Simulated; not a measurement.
# C8Sc6Ni2, r2SCAN: a self-consistent calculation at fixed positions

Program: an electronic-structure code (development build), plane waves with its own PAW datasets. The cell is a known structure type with other elements put in, at an estimated volume. It was generated, and needn't be a real material.

## Input

Lengths are in Å, energies in eV and positions fractional. Keys for the starting density, mixing and convergence are left out.

```yaml
crystal:
  lattice:
    - [5.620984, 0.0, 0.0]
    - [2.810492, -6.143873, 0.0]
    - [1.4879, 0.0, -5.42027]
  atoms:
    - { symbol: C, position: [0.2901, 0.2582, 0.9187] }
    - { symbol: C, position: [0.4517, 0.2582, 0.0813] }
    - { symbol: C, position: [0.7099, 0.7418, 0.0813] }
    - { symbol: C, position: [0.5483, 0.7418, 0.9187] }
    - { symbol: C, position: [0.0466, 0.7438, 0.4184] }
    - { symbol: C, position: [0.2096, 0.7438, 0.5816] }
    - { symbol: C, position: [0.9534, 0.2562, 0.5816] }
    - { symbol: C, position: [0.7904, 0.2562, 0.4184] }
    - { symbol: Sc, position: [0.18953, 0.62094, 0.0] }
    - { symbol: Sc, position: [0.81047, 0.37906, 0.0] }
    - { symbol: Sc, position: [0.30846, 0.38308, 0.5] }
    - { symbol: Sc, position: [0.69154, 0.61692, 0.5] }
    - { symbol: Sc, position: [0.761, 0.0, 0.7621] }
    - { symbol: Sc, position: [0.239, 0.0, 0.2379] }
    - { symbol: Ni, position: [0.27099, 0.0, 0.72876] }
    - { symbol: Ni, position: [0.72901, 0.0, 0.27124] }
kpoints:
  mp_grid: { grid: [4, 3, 4], shift: [0.0, 0.0, 0.5] }
magnetization:
  spin_polarized: false
scf:
  occupations: { method: fermi_dirac, width: 0.0181 }
  lower_state_search: "off"
hamiltonian:
  pseudopotentials: { kind: paw }
  xc: r2scan
basis:
  ecutwfc: 500
```

## Result

- Free energy: -26555.5568 eV per cell, -1659.7223 eV per atom (its zero depends on the PAW datasets)
- Energy extrapolated to zero smearing: -26555.5518 eV per cell
- Valence electrons: 134
- k-points at the start of the run: 24
- Spin: not polarised

Electrons near each atom are the smooth valence density's integral over a sphere (radii in Å: C 1.06, Sc 1.40, Ni 1.38). The spheres may overlap, only waves up to 11 Å⁻¹ are summed, and the values aren't ionic charges.

| Atom | Electrons |
|---|---|
| C 1 | 4.08 |
| C 2 | 4.08 |
| C 3 | 4.08 |
| C 4 | 4.08 |
| C 5 | 4.07 |
| C 6 | 4.07 |
| C 7 | 4.07 |
| C 8 | 4.07 |
| Sc 9 | 9.77 |
| Sc 10 | 9.77 |
| Sc 11 | 9.78 |
| Sc 12 | 9.78 |
| Sc 13 | 9.78 |
| Sc 14 | 9.78 |
| Ni 15 | 17.86 |
| Ni 16 | 17.86 |

Long-wave Fourier components of the smooth valence density, as the integral over the cell of the density times exp(-iG·r), in electrons:

| h k l | d, Å | Re | Im |
|---|---|---|---|
| 0 1 0 | 6.144 | 23.4 | 0.00 |
| 0 0 1 | 5.420 | -2.99 | 0.00 |
| 1 0 0 | 4.959 | -2.80 | 0.00 |
| 1 1 0 | 4.959 | -2.80 | 0.00 |
| 1 0 1 | 4.200 | 18.1 | 0.00 |
| 1 1 1 | 4.200 | 18.1 | 0.00 |
| 0 1 1 | 4.065 | -2.77 | 0.00 |
| 0 1 -1 | 4.065 | -2.77 | 0.00 |
| 1 0 -1 | 3.284 | -18.0 | 0.00 |
| 1 1 -1 | 3.284 | -18.0 | 0.00 |
| 1 2 0 | 3.268 | -2.92 | 0.00 |
| 1 -1 0 | 3.268 | -2.92 | 0.00 |
| 0 2 0 | 3.072 | 23.0 | 0.00 |
| 1 2 1 | 3.020 | -0.78 | 0.00 |

This state isn't known to be the ground state. Spin polarisation was switched off, and a magnetic state may lie much lower.
